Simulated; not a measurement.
# Hg8O4Cl4, r2SCAN: a self-consistent calculation at fixed positions

Program: an electronic-structure code (development build), plane waves with its own PAW datasets. The cell matches entry 9009904 of the Crystallography Open Database, at 0.979 times its volume per atom.

## Input

Lengths are in Å, energies in eV and positions fractional. Keys for the starting density, mixing and convergence are left out.

```yaml
crystal:
  lattice:
    - [0.0, 5.873256, 0.0]
    - [2.093272, -2.936628, 5.556934]
    - [7.595366, 0.0, -5.556934]
  atoms:
    - { symbol: Hg, position: [0.5, 0.5, 0.5] }
    - { symbol: Hg, position: [0.0, 0.5, 0.0] }
    - { symbol: Hg, position: [0.591, 0.0, 0.75] }
    - { symbol: Hg, position: [0.409, 0.0, 0.25] }
    - { symbol: Hg, position: [0.2436, 0.098, 0.8964] }
    - { symbol: Hg, position: [0.1456, 0.902, 0.6036] }
    - { symbol: Hg, position: [0.7564, 0.902, 0.1036] }
    - { symbol: Hg, position: [0.8544, 0.098, 0.3964] }
    - { symbol: O, position: [0.258, 0.158, 0.436] }
    - { symbol: O, position: [0.1, 0.842, 0.064] }
    - { symbol: O, position: [0.742, 0.842, 0.564] }
    - { symbol: O, position: [0.9, 0.158, 0.936] }
    - { symbol: Cl, position: [0.4896, 0.3892, 0.1452] }
    - { symbol: Cl, position: [0.1004, 0.6108, 0.3548] }
    - { symbol: Cl, position: [0.5104, 0.6108, 0.8548] }
    - { symbol: Cl, position: [0.8996, 0.3892, 0.6452] }
kpoints:
  mp_grid: { grid: [4, 3, 2], shift: [0.5, 0.5, 0.0] }
magnetization:
  spin_polarized: false
scf:
  occupations: { method: methfessel_paxton, width: 0.0262 }
  lower_state_search: "off"
hamiltonian:
  pseudopotentials: { kind: paw }
  xc: r2scan
basis:
  ecutwfc: 500
```

## Result

- Free energy: -117229.2090 eV per cell, -7326.8256 eV per atom (its zero depends on the PAW datasets)
- Energy extrapolated to zero smearing: -117229.2090 eV per cell
- Valence electrons: 212
- k-points at the start of the run: 12
- Spin: not polarised

Electrons near each atom are the smooth valence density's integral over a sphere (radii in Å: Hg 1.40, O 0.95, Cl 1.28). The spheres may overlap, only waves up to 11 Å⁻¹ are summed, and the values aren't ionic charges.

| Atom | Electrons |
|---|---|
| Hg 1 | 18.74 |
| Hg 2 | 18.74 |
| Hg 3 | 18.63 |
| Hg 4 | 18.63 |
| Hg 5 | 18.58 |
| Hg 6 | 18.58 |
| Hg 7 | 18.58 |
| Hg 8 | 18.58 |
| O 9 | 5.65 |
| O 10 | 5.65 |
| O 11 | 5.65 |
| O 12 | 5.65 |
| Cl 13 | 6.22 |
| Cl 14 | 6.22 |
| Cl 15 | 6.22 |
| Cl 16 | 6.22 |

Long-wave Fourier components of the smooth valence density, as its integral over the cell times exp(-iG·r), in electrons:

| h k l | d, Å | Re | Im |
|---|---|---|---|
| 0 1 0 | 5.721 | 50.6 | 0.00 |
| 1 0 0 | 5.225 | -0.37 | 0.00 |
| 1 -1 0 | 5.225 | -0.37 | 0.00 |
| 1 0 -1 | 4.788 | 8.74 | 0.00 |
| 1 -1 1 | 4.788 | -8.74 | 0.00 |
| 0 0 2 | 4.533 | 26.1 | 0.00 |
| 1 0 1 | 4.305 | 19.6 | 0.00 |
| 1 -1 -1 | 4.305 | -19.6 | 0.00 |
| 0 1 -2 | 4.133 | -70.7 | 0.00 |
| 1 0 -2 | 3.653 | 21.5 | 0.00 |
| 1 -1 2 | 3.653 | 21.5 | 0.00 |
| 1 1 -1 | 3.255 | -51.9 | 0.00 |
| 1 -2 1 | 3.255 | 51.9 | 0.00 |
| 1 0 2 | 3.234 | 44.0 | 0.00 |

This state isn't known to be the ground state.
